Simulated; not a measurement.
# Mn2F4, a composed functional: a self-consistent calculation at fixed positions

Program: an electronic-structure code (development build), plane waves with its own PAW datasets. The cell is strained, with displaced atoms. It was generated, and needn't be a real material.

## Input

Lengths are in Å, energies in eV and positions fractional. Keys for the starting density, mixing and convergence are left out.

```yaml
crystal:
  lattice:
    - [4.891549, 0.016467, 0.000921]
    - [0.016467, 4.867433, 0.008392]
    - [0.000626, 0.0057, 3.304236]
  atoms:
    - { symbol: Mn, position: [0.99791, 0.995408, 0.004062], spin: 4.5 }
    - { symbol: Mn, position: [0.499432, 0.495801, 0.50235], spin: 4.5 }
    - { symbol: F, position: [0.31696, 0.30537, 0.997909] }
    - { symbol: F, position: [0.198061, 0.809154, 0.494353] }
    - { symbol: F, position: [0.703936, 0.697102, 0.007932] }
    - { symbol: F, position: [0.801098, 0.19996, 0.508573] }
kpoints:
  mp_grid: { grid: [2, 2, 3], shift: [0, 0, 0] }
magnetization:
  spin_polarized: true
scf:
  occupations: { method: fermi_dirac, width: 0.0321 }
  lower_state_search: full
hamiltonian:
  pseudopotentials: { kind: paw }
  xc:
    exchange: pbe
    correlation: pbe
    exx: { coeff: 0.147, omega: 0.114 }
basis:
  ecutwfc: 420
```

## Result

The hybrid ran on the mesh above. Its free energy and density were then corrected to a 4×4×5 mesh, by adding the change that a PBE run showed between the two meshes.

- Free energy: -11034.3091 eV per cell, -1839.0515 eV per atom (its zero depends on the PAW datasets)
- Valence electrons: 58
- k-points at the start of the run: 8
- Spin: collinear
- Total spin moment of the cell: about 0.0 μB

Electrons near each atom are the smooth valence density's integral over a sphere (radii in Å: Mn 1.40, F 0.96). The spheres may overlap, only waves up to 11 Å⁻¹ are summed, and the values aren't ionic charges. The spin moments are the program's own, from other spheres that don't overlap.

| Atom | Electrons | Spin moment, μB |
|---|---|---|
| Mn 1 | 14.07 | -4.17 |
| Mn 2 | 14.12 | 4.18 |
| F 3 | 6.76 | 0.04 |
| F 4 | 6.76 | -0.03 |
| F 5 | 6.76 | 0.02 |
| F 6 | 6.76 | -0.02 |

Long-wave Fourier components of the smooth valence density, as its integral over the cell times exp(-iG·r), in electrons:

| h k l | d, Å | Re | Im |
|---|---|---|---|
| 1 0 0 | 4.891 | -0.38 | 0.43 |
| 0 1 0 | 4.867 | 0.03 | -0.06 |
| 1 1 0 | 3.462 | 24.9 | 1.16 |
| 1 -1 0 | 3.439 | 24.5 | -1.40 |
| 0 0 1 | 3.304 | 0.00 | -0.22 |
| 1 0 1 | 2.739 | 12.5 | 0.07 |
| 0 1 1 | 2.738 | 13.3 | 0.35 |
| 1 0 -1 | 2.738 | 12.7 | 0.71 |
| 0 1 -1 | 2.729 | 11.8 | 0.97 |
| 2 0 0 | 2.446 | 3.24 | 1.23 |
| 0 2 0 | 2.434 | 3.21 | 1.55 |
| 1 1 1 | 2.393 | -17.0 | 1.04 |
| 1 1 -1 | 2.387 | -16.6 | 0.76 |
| 1 -1 -1 | 2.385 | 17.2 | 0.10 |

This state isn't known to be the ground state.
